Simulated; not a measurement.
# GeO4Ca2, a composed functional: a self-consistent calculation at fixed positions

Program: an electronic-structure code (development build), plane waves with its own PAW datasets. The cell matches entry 1527982 of the Crystallography Open Database, at 1.019 times its volume per atom.

## Input

Lengths are in Å, energies in eV and positions fractional. Keys for the starting density, mixing and convergence are left out.

```yaml
crystal:
  lattice:
    - [-1.86176434, 1.86176434, 5.97777308]
    - [1.86176434, -1.86176434, 5.97777308]
    - [1.86176434, 1.86176434, -5.97777308]
  atoms:
    - { symbol: Ge, position: [0.0, 0.0, 0.0] }
    - { symbol: O, position: [0.162, 0.162, 0.0] }
    - { symbol: O, position: [0.838, 0.838, 0.0] }
    - { symbol: O, position: [0.0, 0.5, 0.5] }
    - { symbol: O, position: [0.5, 0.0, 0.5] }
    - { symbol: Ca, position: [0.353, 0.353, 0.0] }
    - { symbol: Ca, position: [0.647, 0.647, 0.0] }
kpoints:
  mp_grid: { grid: [5, 5, 7], shift: [0.5, 0.5, 0.0] }
magnetization:
  spin_polarized: false
scf:
  occupations: { method: fermi_dirac }
  lower_state_search: "off"
hamiltonian:
  pseudopotentials: { kind: paw }
  xc: { exchange: { rpbe: 0.72, rpw86: 0.28 }, correlation: lyp }
basis:
  ecutwfc: 420
```

## Result

- Free energy: -10251.7096 eV per cell, -1464.5299 eV per atom (its zero depends on the PAW datasets)
- Energy extrapolated to zero smearing: -10251.7096 eV per cell
- Valence electrons: 58
- k-points at the start of the run: 54
- Spin: not polarised

Electrons near each atom are the smooth valence density's integral over a sphere (radii in Å: Ge 1.40, O 0.95, Ca 1.40). The spheres may overlap, only waves up to 11 Å⁻¹ are summed, and the values aren't ionic charges.

| Atom | Electrons |
|---|---|
| Ge 1 | 14.64 |
| O 2 | 5.72 |
| O 3 | 5.72 |
| O 4 | 5.87 |
| O 5 | 5.87 |
| Ca 6 | 8.53 |
| Ca 7 | 8.53 |

Long-wave Fourier components of the smooth valence density, as its integral over the cell times exp(-iG·r), in electrons:

| h k l | d, Å | Re | Im |
|---|---|---|---|
| 1 1 -1 | 5.978 | 14.0 | 0.00 |
| 0 1 -1 | 3.555 | 7.82 | 0.00 |
| 0 1 0 | 3.555 | 7.82 | 0.00 |
| 1 0 0 | 3.555 | 7.82 | 0.00 |
| 1 0 -1 | 3.555 | 7.82 | 0.00 |
| 2 2 -2 | 2.989 | 3.49 | 0.00 |
| 1 2 -2 | 2.721 | 10.1 | 0.00 |
| 1 2 -1 | 2.721 | 10.1 | 0.00 |
| 2 1 -1 | 2.721 | 10.1 | 0.00 |
| 2 1 -2 | 2.721 | 10.1 | 0.00 |
| 0 0 1 | 2.633 | 18.8 | 0.00 |
| 1 -1 0 | 2.633 | 18.8 | 0.00 |
| 0 2 -1 | 2.410 | -5.32 | 0.00 |
| 1 1 0 | 2.410 | -5.32 | 0.00 |

This state isn't known to be the ground state.
